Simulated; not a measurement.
# Cr2O2Br2, a composed functional: a self-consistent calculation at fixed positions

Program: an electronic-structure code (development build), plane waves with its own PAW datasets. The cell is strained, with displaced atoms. It was generated, and needn't be a real material.

## Input

Lengths are in Å, energies in eV and positions fractional. Keys for the starting density, mixing and convergence are left out.

```yaml
crystal:
  lattice:
    - [3.886071, 0.042431, 0.065588]
    - [0.0355, 3.224472, -0.045195]
    - [0.14194, -0.116902, 8.418195]
  atoms:
    - { symbol: Cr, position: [0.243093, 0.25917, 0.096736], spin: 3.0 }
    - { symbol: Cr, position: [0.750316, 0.732302, 0.89671], spin: 3.0 }
    - { symbol: O, position: [0.243033, 0.737343, 0.964913] }
    - { symbol: O, position: [0.749113, 0.257698, 0.037948] }
    - { symbol: Br, position: [0.25257, 0.739731, 0.316246] }
    - { symbol: Br, position: [0.747294, 0.243438, 0.674066] }
kpoints:
  mp_grid: { grid: [3, 3, 1], shift: [0, 0, 0] }
magnetization:
  spin_polarized: true
scf:
  occupations: { method: gaussian, width: 0.0353 }
hamiltonian:
  pseudopotentials: { kind: paw }
  xc:
    exchange: pbe
    correlation: pbe
    exx: { coeff: 0.494, omega: 0.3 }
basis:
  ecutwfc: 420
```

## Result

The hybrid ran on the mesh above. Its free energy and density were then corrected to a 5×6×2 mesh, by adding the change that a PBE run showed between the two meshes.

- Free energy: -13466.4572 eV per cell, -2244.4095 eV per atom (its zero depends on the PAW datasets)
- Valence electrons: 54
- k-points at the start of the run: 5
- Spin: collinear
- Total spin moment of the cell: about 6.0 μB

Electrons near each atom are the smooth valence density's integral over a sphere (radii in Å: Cr 1.40, O 0.95, Br 1.40). The spheres may overlap, only waves up to 11 Å⁻¹ are summed, and the values aren't ionic charges. The spin moments are the program's own, from other spheres that don't overlap.

| Atom | Electrons | Spin moment, μB |
|---|---|---|
| Cr 1 | 13.80 | 2.47 |
| Cr 2 | 13.60 | 2.52 |
| O 3 | 5.87 | 0.01 |
| O 4 | 5.85 | 0.00 |
| Br 5 | 6.23 | -0.02 |
| Br 6 | 6.21 | -0.03 |

Long-wave Fourier components of the smooth valence density, as its integral over the cell times exp(-iG·r), in electrons:

| h k l | d, Å | Re | Im |
|---|---|---|---|
| 0 0 1 | 8.412 | 27.0 | 0.15 |
| 0 0 2 | 4.206 | 10.4 | -0.24 |
| 1 0 0 | 3.884 | 0.53 | 0.00 |
| 1 0 1 | 3.573 | -15.8 | -0.64 |
| 1 0 -1 | 3.481 | 16.7 | -0.26 |
| 0 1 0 | 3.223 | -2.35 | -0.06 |
| 0 1 -1 | 3.039 | 5.76 | -0.04 |
| 0 1 1 | 2.981 | -9.41 | -0.16 |
| 1 0 2 | 2.903 | -8.81 | -0.78 |
| 1 0 -2 | 2.806 | 9.53 | -0.29 |
| 0 0 3 | 2.804 | 6.13 | -0.08 |
| 0 1 -2 | 2.594 | 21.8 | -0.14 |
| 0 1 2 | 2.524 | -22.8 | -1.40 |
| 1 1 0 | 2.508 | -4.52 | -0.24 |

This state isn't known to be the ground state.
